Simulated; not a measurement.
# Mn4Y2, PBE: a self-consistent calculation at fixed positions

Program: an electronic-structure code (development build), plane waves with its own PAW datasets. The cell is disordered. It was generated, and needn't be a real material.

## Input

Lengths are in Å, energies in eV and positions fractional. Keys for the starting density, mixing and convergence are left out.

```yaml
crystal:
  lattice:
    - [4.57403, -1.128588, -0.460333]
    - [-0.404544, 5.36461, 0.15849]
    - [-0.327626, 0.657556, 4.78989]
  atoms:
    - { symbol: Mn, position: [0.537623, 0.788989, 0.832172] }
    - { symbol: Mn, position: [0.070669, 0.451785, 0.7292] }
    - { symbol: Mn, position: [0.228906, 0.63081, 0.255804] }
    - { symbol: Mn, position: [0.086513, 0.949273, 0.89058] }
    - { symbol: "Y", position: [0.824623, 0.97443, 0.33612] }
    - { symbol: "Y", position: [0.477341, 0.263967, 0.552069] }
kpoints:
  mp_grid: { grid: [4, 4, 4], shift: [0.5, 0.5, 0.5] }
magnetization:
  spin_polarized: false
scf:
  occupations: { method: fermi_dirac }
  lower_state_search: "off"
hamiltonian:
  pseudopotentials: { kind: paw }
  xc: pbe
basis:
  ecutwfc: 420
```

## Result

- Free energy: -23287.6968 eV per cell, -3881.2828 eV per atom (its zero depends on the PAW datasets)
- Energy extrapolated to zero smearing: -23287.5013 eV per cell
- Valence electrons: 82
- k-points at the start of the run: 32
- Spin: not polarised

Electrons near each atom are the smooth valence density's integral over a sphere (radii in Å: Mn 1.40, Y 1.40). The spheres may overlap, only waves up to 11 Å⁻¹ are summed, and the values aren't ionic charges.

| Atom | Electrons |
|---|---|
| Mn 1 | 14.59 |
| Mn 2 | 14.49 |
| Mn 3 | 14.49 |
| Mn 4 | 14.65 |
| Y 5 | 9.11 |
| Y 6 | 9.17 |

Long-wave Fourier components of the smooth valence density, as its integral over the cell times exp(-iG·r), in electrons:

| h k l | d, Å | Re | Im |
|---|---|---|---|
| 0 1 0 | 5.077 | 1.58 | 15.6 |
| 0 0 1 | 4.721 | 2.59 | 15.0 |
| 1 0 0 | 4.444 | 7.48 | -15.7 |
| 1 -1 0 | 3.961 | -5.19 | 16.9 |
| 0 1 1 | 3.678 | 11.8 | 14.9 |
| 1 0 -1 | 3.510 | 4.95 | -5.02 |
| 1 -1 -1 | 3.440 | 3.19 | -2.19 |
| 0 1 -1 | 3.272 | 5.97 | 12.0 |
| 1 0 1 | 3.018 | 4.02 | -2.62 |
| 1 1 0 | 2.947 | 2.83 | 7.97 |
| 1 -1 1 | 2.746 | 3.71 | 3.09 |
| 1 -2 0 | 2.545 | 33.1 | -7.89 |
| 0 2 0 | 2.538 | 6.14 | 8.11 |
| 1 1 -1 | 2.537 | -10.8 | 2.04 |

This state isn't known to be the ground state.
